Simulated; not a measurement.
# UCs2Br6, r2SCAN +U: a self-consistent calculation at fixed positions

Program: an electronic-structure code (development build), plane waves with its own PAW datasets. The cell is a known structure type with other elements put in, at an estimated volume. It was generated, and needn't be a real material.

## Input

Lengths are in Å, energies in eV and positions fractional. Keys for the starting density, mixing and convergence are left out.

```yaml
crystal:
  lattice:
    - [0.0, 5.78527944, 5.78527944]
    - [5.78527944, 0.0, 5.78527944]
    - [5.78527944, 5.78527944, 0.0]
  atoms:
    - { symbol: U, position: [0.0, 0.0, 0.0], spin: 2.0 }
    - { symbol: Cs, position: [0.25, 0.25, 0.25] }
    - { symbol: Cs, position: [0.75, 0.75, 0.75] }
    - { symbol: Br, position: [0.757093939, 0.242906061, 0.242906061] }
    - { symbol: Br, position: [0.242906061, 0.757093939, 0.757093939] }
    - { symbol: Br, position: [0.242906061, 0.757093939, 0.242906061] }
    - { symbol: Br, position: [0.757093939, 0.242906061, 0.757093939] }
    - { symbol: Br, position: [0.242906061, 0.242906061, 0.757093939] }
    - { symbol: Br, position: [0.757093939, 0.757093939, 0.242906061] }
kpoints:
  mp_grid: { grid: [3, 3, 3], shift: [0.0, 0.0, 0.0] }
magnetization:
  spin_polarized: true
scf:
  occupations: { method: fermi_dirac, width: 0.0517 }
hamiltonian:
  pseudopotentials: { kind: paw }
  xc: r2scan
  hubbard:
    projectors: all-electron-ortho-atomic
    sites: [{ species: U, l: f, u_eff: 4.37 }]
basis:
  ecutwfc: 500
```

## Result

- Free energy: -42244.0866 eV per cell, -4693.7874 eV per atom (its zero depends on the PAW datasets)
- Energy extrapolated to zero smearing: -42244.0866 eV per cell
- Valence electrons: 74
- k-points at the start of the run: 14 (the crystal's symmetry wasn't imposed)
- Spin: collinear
- Total spin moment of the cell: about 2.0 μB

Electrons near each atom are the smooth valence density's integral over a sphere (radii in Å: U 1.40, Cs 1.40, Br 1.40). The spheres may overlap, only waves up to 11 Å⁻¹ are summed, and the values aren't ionic charges. The spin moments are the program's own, from other spheres that don't overlap.

| Atom | Electrons | Spin moment, μB |
|---|---|---|
| U 1 | 10.65 | 1.94 |
| Cs 2 | 6.66 | 0.00 |
| Cs 3 | 6.66 | 0.00 |
| Br 4 | 6.12 | -0.01 |
| Br 5 | 6.12 | -0.01 |
| Br 6 | 6.12 | -0.02 |
| Br 7 | 6.12 | -0.02 |
| Br 8 | 6.12 | -0.02 |
| Br 9 | 6.12 | -0.02 |

Eigenvalues of the Hubbard occupation matrices (spin up; spin down):

- U 1 5f: 0.00 0.03 0.06 0.10 0.10 1.00 1.00; 0.00 0.02 0.02 0.02 0.06 0.06 0.07

Long-wave Fourier components of the smooth valence density, as the integral over the cell of the density times exp(-iG·r), in electrons:

| h k l | d, Å | Re | Im |
|---|---|---|---|
| 0 1 0 | 6.680 | 12.6 | 0.00 |
| 1 0 0 | 6.680 | 12.6 | 0.00 |
| 1 1 1 | 6.680 | 12.6 | 0.00 |
| 0 0 1 | 6.680 | 12.6 | 0.00 |
| 0 1 1 | 5.785 | 8.85 | 0.00 |
| 1 0 1 | 5.785 | 8.91 | 0.00 |
| 1 1 0 | 5.785 | 8.91 | 0.00 |
| 0 1 -1 | 4.091 | 8.65 | 0.00 |
| 1 0 -1 | 4.091 | 8.61 | 0.00 |
| 1 1 2 | 4.091 | 8.61 | 0.00 |
| 1 2 1 | 4.091 | 8.61 | 0.00 |
| 1 -1 0 | 4.091 | 8.61 | 0.00 |
| 2 1 1 | 4.091 | 8.65 | 0.00 |
| 0 1 2 | 3.489 | 6.27 | 0.00 |

This state isn't known to be the ground state. An open f shell has many self-consistent states, and a run often ends in a higher one.
